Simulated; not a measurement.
# Cl6K2Mn, a composed functional: a self-consistent calculation at fixed positions

Program: an electronic-structure code (development build), plane waves with its own PAW datasets. The cell is strained, with displaced atoms. It was generated, and needn't be a real material.

## Input

Lengths are in Å, energies in eV and positions fractional. Keys for the starting density, mixing and convergence are left out.

```yaml
crystal:
  lattice:
    - [0.20391, 4.880197, 4.907863]
    - [4.858426, 0.07533, 5.036443]
    - [4.782821, 4.933172, 0.150935]
  atoms:
    - { symbol: Cl, position: [0.759049, 0.240424, 0.253384] }
    - { symbol: Cl, position: [0.266143, 0.775196, 0.195122] }
    - { symbol: Cl, position: [0.250907, 0.764163, 0.764696] }
    - { symbol: Cl, position: [0.749381, 0.253321, 0.773046] }
    - { symbol: Cl, position: [0.205684, 0.27176, 0.742718] }
    - { symbol: Cl, position: [0.751283, 0.776307, 0.224986] }
    - { symbol: K, position: [0.246139, 0.27043, 0.228734] }
    - { symbol: K, position: [0.75067, 0.742321, 0.734277] }
    - { symbol: Mn, position: [0.001526, 0.017346, 0.990726] }
kpoints:
  mp_grid: { grid: [4, 3, 3], shift: [0.0, 0.0, 0.5] }
magnetization:
  spin_polarized: false
scf:
  occupations: { method: cold, width: 0.1181 }
  lower_state_search: "off"
hamiltonian:
  pseudopotentials: { kind: paw }
  xc:
    exchange: { pbe: { weight: 1.0, kappa: 1.206, mu: 0.2273 } }
    correlation: { pbe: { weight: 1.0, beta: 0.0778 } }
basis:
  ecutwfc: 420
```

## Result

- Free energy: -13491.7601 eV per cell, -1499.0845 eV per atom (its zero depends on the PAW datasets)
- Energy extrapolated to zero smearing: -13491.7445 eV per cell
- Valence electrons: 75
- k-points at the start of the run: 19
- Spin: not polarised

Electrons near each atom are the smooth valence density's integral over a sphere (radii in Å: Cl 1.28, K 1.40, Mn 1.40). The spheres may overlap, only waves up to 11 Å⁻¹ are summed, and the values aren't ionic charges.

| Atom | Electrons |
|---|---|
| Cl 1 | 6.21 |
| Cl 2 | 6.23 |
| Cl 3 | 6.22 |
| Cl 4 | 6.23 |
| Cl 5 | 6.23 |
| Cl 6 | 6.19 |
| K 7 | 7.81 |
| K 8 | 7.81 |
| Mn 9 | 14.71 |

Long-wave Fourier components of the smooth valence density, as the integral over the cell of the density times exp(-iG·r), in electrons:

| h k l | d, Å | Re | Im |
|---|---|---|---|
| 1 1 1 | 5.739 | 17.6 | -0.75 |
| 0 1 0 | 5.620 | 13.6 | -1.46 |
| 0 0 1 | 5.503 | 17.1 | 1.08 |
| 1 0 0 | 5.421 | 14.5 | 0.16 |
| 1 1 0 | 4.890 | 9.62 | -2.92 |
| 1 0 1 | 4.868 | 9.68 | -0.08 |
| 0 1 1 | 4.712 | 9.60 | -1.34 |
| 1 2 1 | 3.496 | 13.8 | -0.90 |
| 2 1 1 | 3.456 | 14.2 | -1.85 |
| 0 1 -1 | 3.444 | 14.3 | 0.35 |
| 1 1 2 | 3.431 | 14.3 | 4.62 |
| 1 -1 0 | 3.341 | 13.3 | 3.67 |
| 1 0 -1 | 3.299 | 13.4 | -3.49 |
| 2 2 1 | 2.997 | 7.88 | -2.21 |

This state isn't known to be the ground state. Spin polarisation was switched off, and a magnetic state may lie much lower.
